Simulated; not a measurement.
# B4Ag2, PBE: a self-consistent calculation at fixed positions

Program: an electronic-structure code (development build), plane waves with its own PAW datasets. The cell is a slab in vacuum. It was generated, and needn't be a real material.

## Input

Lengths are in Å, energies in eV and positions fractional. Keys for the starting density, mixing and convergence are left out.

```yaml
crystal:
  lattice:
    - [3.104607, 0.0, 0.0]
    - [1.695286, -2.487025, 0.0]
    - [0.0, 0.0, 21.82129031]
  atoms:
    - { symbol: B, position: [0.302529, 0.376012, 0.39848633] }
    - { symbol: B, position: [0.342346, 0.239419, 0.5399823] }
    - { symbol: B, position: [0.771562, 0.639648, 0.38952784] }
    - { symbol: B, position: [0.686321, 0.673692, 0.53799683] }
    - { symbol: Ag, position: [0.0851, 0.902642, 0.47427874] }
    - { symbol: Ag, position: [0.039767, 0.9952, 0.61047216] }
kpoints:
  mp_grid: { grid: [7, 7, 1], shift: [0.0, 0.5, 0.0] }
magnetization:
  spin_polarized: false
scf:
  occupations: { method: fermi_dirac, width: 0.014 }
  lower_state_search: "off"
hamiltonian:
  pseudopotentials: { kind: paw }
  xc: pbe
efield:
  axis: 3
  dipole_correction: true
  amplitude: 0.296
basis:
  ecutwfc: 420
```

## Result

- Free energy: -15796.2283 eV per cell, -2632.7047 eV per atom (its zero depends on the PAW datasets)
- Energy extrapolated to zero smearing: -15796.2274 eV per cell
- Valence electrons: 50
- k-points at the start of the run: 25
- Spin: not polarised

Electrons near each atom are the smooth valence density's integral over a sphere (radii in Å: B 1.15, Ag 1.40). The spheres may overlap, only waves up to 11 Å⁻¹ are summed, and the values aren't ionic charges.

| Atom | Electrons |
|---|---|
| B 1 | 3.44 |
| B 2 | 3.88 |
| B 3 | 3.25 |
| B 4 | 3.87 |
| Ag 5 | 18.85 |
| Ag 6 | 18.35 |

Long-wave Fourier components of the smooth valence density, as its integral over the cell times exp(-iG·r), in electrons:

| h k l | d, Å | Re | Im |
|---|---|---|---|
| 0 0 1 | 21.821 | -43.4 | 6.76 |
| 0 0 2 | 10.911 | 27.0 | -9.35 |
| 0 0 3 | 7.274 | -8.62 | 5.91 |
| 0 0 4 | 5.455 | -3.84 | 2.18 |
| 0 0 5 | 4.364 | 6.64 | -11.3 |
| 0 0 6 | 3.637 | -1.40 | 17.4 |
| 0 0 7 | 3.117 | -6.76 | -18.4 |
| 0 0 8 | 2.728 | 12.4 | 14.7 |
| 1 1 0 | 2.701 | 19.3 | -1.52 |
| 1 1 1 | 2.681 | -14.8 | 6.81 |
| 1 1 -1 | 2.681 | -19.0 | -4.79 |
| 1 1 2 | 2.622 | 7.41 | -7.56 |
| 1 1 -2 | 2.622 | 14.0 | 8.06 |
| 1 0 0 | 2.565 | 19.1 | -8.35 |

This state isn't known to be the ground state.
